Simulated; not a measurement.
# Gd2B4Co6, r2SCAN: a self-consistent calculation at fixed positions

Program: an electronic-structure code (development build), plane waves with its own PAW datasets. The cell matches entry 1511013 of the Crystallography Open Database, at 1.029 times its volume per atom.

## Input

Lengths are in Å, energies in eV and positions fractional. Keys for the starting density, mixing and convergence are left out.

```yaml
crystal:
  lattice:
    - [2.5611964, 4.43611936, 0.0]
    - [-2.5611964, 4.43611936, 3.06798418]
    - [5.1223928, 0.0, 3.06798418]
  atoms:
    - { symbol: Gd, position: [0.0, 0.0, 0.0], spin: 7.0 }
    - { symbol: Gd, position: [0.5, 0.5, 0.5], spin: 7.0 }
    - { symbol: B, position: [0.0, 0.6667, 0.3333] }
    - { symbol: B, position: [0.5, 0.1667, 0.8333] }
    - { symbol: B, position: [0.49995, 0.83335, 0.16665] }
    - { symbol: B, position: [0.99995, 0.33335, 0.66665] }
    - { symbol: Co, position: [0.0, 0.0, 0.5], spin: 3.0 }
    - { symbol: Co, position: [0.5, 0.5, 0.0], spin: 3.0 }
    - { symbol: Co, position: [0.25, 0.25, 0.25], spin: 3.0 }
    - { symbol: Co, position: [0.75, 0.75, 0.75], spin: 3.0 }
    - { symbol: Co, position: [0.0, 0.5, 0.0], spin: 3.0 }
    - { symbol: Co, position: [0.5, 0.0, 0.5], spin: 3.0 }
kpoints:
  mp_grid: { grid: [5, 4, 4], shift: [0.5, 0.5, 0.5] }
magnetization:
  spin_polarized: true
scf:
  occupations: { method: fermi_dirac }
hamiltonian:
  pseudopotentials: { kind: paw }
  xc: r2scan
basis:
  ecutwfc: 500
```

## Result

- Free energy: -50112.1092 eV per cell, -4176.0091 eV per atom (its zero depends on the PAW datasets)
- Energy extrapolated to zero smearing: -50112.0244 eV per cell
- Valence electrons: 150
- k-points at the start of the run: 40
- Spin: collinear
- Total spin moment of the cell: about 12.9 μB

Electrons near each atom are the smooth valence density's integral over a sphere (radii in Å: Gd 1.40, B 1.15, Co 1.39). The spheres may overlap, only waves up to 11 Å⁻¹ are summed, and the values aren't ionic charges. The spin moments are the program's own, from other spheres that don't overlap.

| Atom | Electrons | Spin moment, μB |
|---|---|---|
| Gd 1 | 15.79 | 7.12 |
| Gd 2 | 15.79 | 7.12 |
| B 3 | 2.85 | 0.00 |
| B 4 | 2.85 | 0.00 |
| B 5 | 2.85 | 0.00 |
| B 6 | 2.85 | 0.00 |
| Co 7 | 17.15 | 0.73 |
| Co 8 | 17.15 | 0.73 |
| Co 9 | 17.14 | -0.84 |
| Co 10 | 17.14 | -0.84 |
| Co 11 | 17.14 | -0.84 |
| Co 12 | 17.14 | -0.84 |

Long-wave Fourier components of the smooth valence density, as its integral over the cell times exp(-iG·r), in electrons:

| h k l | d, Å | Re | Im |
|---|---|---|---|
| 0 1 -1 | 4.436 | -6.44 | 0.00 |
| 1 0 1 | 4.436 | -6.44 | 0.00 |
| 1 1 0 | 4.436 | -6.42 | 0.00 |
| 0 1 1 | 3.068 | -49.7 | 0.00 |
| 1 -1 2 | 2.561 | -1.42 | 0.00 |
| 1 2 -1 | 2.561 | -1.42 | 0.00 |
| 2 1 1 | 2.561 | -1.43 | 0.00 |
| 0 0 2 | 2.523 | 38.4 | 0.00 |
| 1 1 2 | 2.523 | 38.4 | 0.00 |
| 1 -1 0 | 2.523 | 38.4 | 0.00 |
| 0 2 0 | 2.523 | 38.4 | 0.00 |
| 1 0 -1 | 2.523 | 38.4 | 0.00 |
| 1 2 1 | 2.523 | 38.4 | 0.00 |
| 0 2 -2 | 2.218 | 75.8 | 0.00 |

This state isn't known to be the ground state.
